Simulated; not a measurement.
# Y2F2O2, r2SCAN: a self-consistent calculation at fixed positions

Program: an electronic-structure code (development build), plane waves with its own PAW datasets. The cell is strained, with displaced atoms. It was generated, and needn't be a real material.

## Input

Lengths are in Å, energies in eV and positions fractional. Keys for the starting density, mixing and convergence are left out.

```yaml
crystal:
  lattice:
    - [3.861026, -0.023148, -0.134318]
    - [-1.95056, 3.30778, 0.066132]
    - [-2.159938, 1.108342, 6.396555]
  atoms:
    - { symbol: "Y", position: [0.24587, 0.760705, 0.699225] }
    - { symbol: "Y", position: [0.761349, 0.247317, 0.256518] }
    - { symbol: F, position: [0.367203, 0.60584, 0.10128] }
    - { symbol: F, position: [0.622962, 0.311854, 0.891383] }
    - { symbol: O, position: [0.103511, 0.849407, 0.373097] }
    - { symbol: O, position: [0.822897, 0.048882, 0.623813] }
kpoints:
  mp_grid: { grid: [6, 6, 3], shift: [0.5, 0.5, 0.0] }
magnetization:
  spin_polarized: false
scf:
  occupations: { method: fermi_dirac }
  lower_state_search: "off"
hamiltonian:
  pseudopotentials: { kind: paw }
  xc: r2scan
basis:
  ecutwfc: 500
```

## Result

- Free energy: -10489.7376 eV per cell, -1748.2896 eV per atom (its zero depends on the PAW datasets)
- Energy extrapolated to zero smearing: -10489.7376 eV per cell
- Valence electrons: 48
- k-points at the start of the run: 54
- Spin: not polarised

Electrons near each atom are the smooth valence density's integral over a sphere (radii in Å: Y 1.40, F 0.96, O 0.95). The spheres may overlap, only waves up to 11 Å⁻¹ are summed, and the values aren't ionic charges.

| Atom | Electrons |
|---|---|
| Y 1 | 9.11 |
| Y 2 | 8.85 |
| F 3 | 6.78 |
| F 4 | 6.77 |
| O 5 | 5.81 |
| O 6 | 5.79 |

Long-wave Fourier components of the smooth valence density, as the integral over the cell of the density times exp(-iG·r), in electrons:

| h k l | d, Å | Re | Im |
|---|---|---|---|
| 0 0 1 | 6.318 | -0.74 | -0.21 |
| 1 -1 -1 | 3.328 | -0.64 | 1.36 |
| 0 1 0 | 3.248 | 1.29 | 0.74 |
| 1 0 0 | 3.227 | -1.37 | 1.17 |
| 1 0 -1 | 3.185 | -11.3 | 1.95 |
| 0 0 2 | 3.159 | -7.25 | -2.71 |
| 0 1 1 | 3.112 | -12.1 | -1.70 |
| 1 -1 0 | 3.096 | -12.0 | 0.32 |
| 1 -1 -2 | 2.813 | -10.1 | 1.27 |
| 0 1 -1 | 2.707 | -8.91 | -6.48 |
| 1 0 1 | 2.639 | -9.56 | -1.53 |
| 1 0 -2 | 2.572 | 1.61 | -2.19 |
| 0 1 2 | 2.486 | 3.94 | 0.90 |
| 1 -1 1 | 2.437 | 0.87 | -0.22 |

This state isn't known to be the ground state.
